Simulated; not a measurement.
# Cu5S7Sn2O6F2Al4B2, revPBE: a self-consistent calculation at fixed positions

Program: an electronic-structure code (development build), plane waves with its own PAW datasets. The cell is a stack of two films. It was generated, and needn't be a real material.

## Input

Lengths are in Å, energies in eV and positions fractional. Keys for the starting density, mixing and convergence are left out.

```yaml
crystal:
  lattice:
    - [5.227474, 0.028444, 0.027669]
    - [-0.049925, -9.263785, -0.221363]
    - [0.058272, 0.265612, 10.97082]
  atoms:
    - { symbol: Cu, position: [0.083097, 0.881312, 0.358347] }
    - { symbol: Cu, position: [0.102777, 0.517292, 0.525418] }
    - { symbol: Cu, position: [0.063398, 0.290791, 0.229671] }
    - { symbol: Cu, position: [0.12326, 0.6963, 0.028587] }
    - { symbol: Cu, position: [0.60921, 0.988688, 0.129184] }
    - { symbol: S, position: [0.318531, 0.801572, 0.200523] }
    - { symbol: S, position: [0.290175, 0.977756, 0.535935] }
    - { symbol: S, position: [0.357106, 0.420536, 0.372767] }
    - { symbol: S, position: [0.859194, 0.697852, 0.45862] }
    - { symbol: S, position: [0.851287, 0.097316, 0.28532] }
    - { symbol: S, position: [0.843598, 0.498983, 0.111527] }
    - { symbol: S, position: [0.355959, 0.199242, 0.044844] }
    - { symbol: Sn, position: [0.5531, 0.600647, 0.289708] }
    - { symbol: Sn, position: [0.634786, 0.202532, 0.447942] }
    - { symbol: O, position: [0.160294, 0.88266, 0.930503] }
    - { symbol: O, position: [0.264771, 0.381516, 0.932377] }
    - { symbol: F, position: [0.45665, 0.201421, 0.748723] }
    - { symbol: F, position: [0.935598, 0.705199, 0.747381] }
    - { symbol: Al, position: [0.447254, 0.027558, 0.706545] }
    - { symbol: Al, position: [0.917551, 0.874179, 0.801324] }
    - { symbol: Al, position: [0.499012, 0.380541, 0.792765] }
    - { symbol: Al, position: [0.978839, 0.535976, 0.706441] }
    - { symbol: B, position: [0.499926, 0.882419, 0.918614] }
    - { symbol: B, position: [0.953167, 0.392127, 0.924305] }
    - { symbol: O, position: [0.313991, 0.470816, 0.680495] }
    - { symbol: O, position: [0.799557, 0.423721, 0.823569] }
    - { symbol: O, position: [0.645199, 0.938924, 0.809584] }
    - { symbol: O, position: [0.114467, 0.956065, 0.688344] }
kpoints:
  mp_grid: { grid: [4, 2, 2], shift: [0.5, 0.0, 0.0] }
magnetization:
  spin_polarized: false
scf:
  occupations: { method: fermi_dirac }
  lower_state_search: "off"
hamiltonian:
  pseudopotentials: { kind: paw }
  xc: revpbe
total_charge: 2
basis:
  ecutwfc: 420
```

## Result

- Free energy: -59051.5835 eV per cell, -2108.9851 eV per atom (its zero depends on the PAW datasets)
- Energy extrapolated to zero smearing: -59051.4162 eV per cell
- Valence electrons: 231
- k-points at the start of the run: 8
- Spin: not polarised

Electrons near each atom are the smooth valence density's integral over a sphere (radii in Å: Cu 1.40, S 1.32, Sn 1.40, O 0.95, F 0.96, Al 1.40, B 1.15). The spheres may overlap, only waves up to 11 Å⁻¹ are summed, and the values aren't ionic charges.

| Atom | Electrons |
|---|---|
| Cu 1 | 18.52 |
| Cu 2 | 18.74 |
| Cu 3 | 18.32 |
| Cu 4 | 18.26 |
| Cu 5 | 18.21 |
| S 6 | 5.36 |
| S 7 | 5.44 |
| S 8 | 5.56 |
| S 9 | 5.25 |
| S 10 | 5.49 |
| S 11 | 5.17 |
| S 12 | 4.99 |
| Sn 13 | 12.32 |
| Sn 14 | 12.16 |
| O 15 | 5.60 |
| O 16 | 5.61 |
| F 17 | 6.87 |
| F 18 | 6.90 |
| Al 19 | 4.07 |
| Al 20 | 5.11 |
| Al 21 | 4.16 |
| Al 22 | 3.83 |
| B 23 | 2.78 |
| B 24 | 3.22 |
| O 25 | 5.72 |
| O 26 | 5.99 |
| O 27 | 6.02 |
| O 28 | 5.78 |

Long-wave Fourier components of the smooth valence density, as its integral over the cell times exp(-iG·r), in electrons:

| h k l | d, Å | Re | Im |
|---|---|---|---|
| 0 0 1 | 10.961 | -1.50 | -31.6 |
| 0 1 0 | 9.255 | -2.29 | 11.1 |
| 0 1 -1 | 7.245 | 12.9 | 17.7 |
| 0 1 1 | 6.910 | 9.61 | -1.22 |
| 0 0 2 | 5.481 | -7.90 | 4.69 |
| 1 0 0 | 5.227 | 27.0 | -26.9 |
| 0 1 -2 | 4.818 | -10.1 | 15.5 |
| 1 0 1 | 4.737 | -6.14 | -3.62 |
| 1 0 -1 | 4.699 | -11.8 | 6.39 |
| 0 2 0 | 4.628 | 12.8 | 17.1 |
| 0 1 2 | 4.620 | -15.3 | 15.1 |
| 1 -1 0 | 4.572 | -32.2 | -9.25 |
| 1 1 0 | 4.531 | -10.9 | 37.1 |
| 0 2 -1 | 4.338 | -13.6 | -6.61 |

This state isn't known to be the ground state.
